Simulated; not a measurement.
# Cs2HfVCl6, a composed functional: a self-consistent calculation at fixed positions

Program: an electronic-structure code (development build), plane waves with its own PAW datasets. The cell is a known structure type with other elements put in, at an estimated volume. It was generated, and needn't be a real material.

## Input

Lengths are in Å, energies in eV and positions fractional. Keys for the starting density, mixing and convergence are left out.

```yaml
crystal:
  lattice:
    - [0.0, 5.14678747, 5.14678747]
    - [5.14678747, 0.0, 5.14678747]
    - [5.14678747, 5.14678747, 0.0]
  atoms:
    - { symbol: Cs, position: [0.25, 0.25, 0.25] }
    - { symbol: Cs, position: [0.75, 0.75, 0.75] }
    - { symbol: Hf, position: [0.5, 0.5, 0.5] }
    - { symbol: V, position: [0.0, 0.0, 0.0] }
    - { symbol: Cl, position: [0.23135, 0.76865, 0.76865] }
    - { symbol: Cl, position: [0.76865, 0.23135, 0.76865] }
    - { symbol: Cl, position: [0.76865, 0.23135, 0.23135] }
    - { symbol: Cl, position: [0.23135, 0.76865, 0.23135] }
    - { symbol: Cl, position: [0.76865, 0.76865, 0.23135] }
    - { symbol: Cl, position: [0.23135, 0.23135, 0.76865] }
kpoints:
  mp_grid: { grid: [3, 3, 3], shift: [0.0, 0.0, 0.0] }
magnetization:
  spin_polarized: false
scf:
  occupations: { method: fermi_dirac }
  lower_state_search: "off"
hamiltonian:
  pseudopotentials: { kind: paw }
  xc: { exchange: r2scan, correlation: pbe }
basis:
  ecutwfc: 500
```

## Result

- Free energy: -36535.6771 eV per cell, -3653.5677 eV per atom (its zero depends on the PAW datasets)
- Energy extrapolated to zero smearing: -36535.5512 eV per cell
- Valence electrons: 99
- k-points at the start of the run: 4
- Spin: not polarised

Electrons near each atom are the smooth valence density's integral over a sphere (radii in Å: Cs 1.40, Hf 1.40, V 1.40, Cl 1.28). The spheres may overlap, only waves up to 11 Å⁻¹ are summed, and the values aren't ionic charges.

| Atom | Electrons |
|---|---|
| Cs 1 | 6.70 |
| Cs 2 | 6.70 |
| Hf 3 | 23.64 |
| V 4 | 12.27 |
| Cl 5 | 6.31 |
| Cl 6 | 6.31 |
| Cl 7 | 6.31 |
| Cl 8 | 6.31 |
| Cl 9 | 6.31 |
| Cl 10 | 6.31 |

Long-wave Fourier components of the smooth valence density, as its integral over the cell times exp(-iG·r), in electrons:

| h k l | d, Å | Re | Im |
|---|---|---|---|
| 0 0 1 | 5.943 | -7.35 | 0.00 |
| 0 1 0 | 5.943 | -7.35 | 0.00 |
| 1 0 0 | 5.943 | -7.35 | 0.00 |
| 1 1 1 | 5.943 | -7.35 | 0.00 |
| 0 1 1 | 5.147 | 32.5 | 0.00 |
| 1 0 1 | 5.147 | 32.5 | 0.00 |
| 1 1 0 | 5.147 | 32.5 | 0.00 |
| 0 1 -1 | 3.639 | 28.5 | 0.00 |
| 1 0 -1 | 3.639 | 28.5 | 0.00 |
| 1 1 2 | 3.639 | 28.5 | 0.00 |
| 1 2 1 | 3.639 | 28.5 | 0.00 |
| 1 -1 0 | 3.639 | 28.5 | 0.00 |
| 2 1 1 | 3.639 | 28.5 | 0.00 |
| 0 1 2 | 3.104 | -9.97 | 0.00 |

This state isn't known to be the ground state.
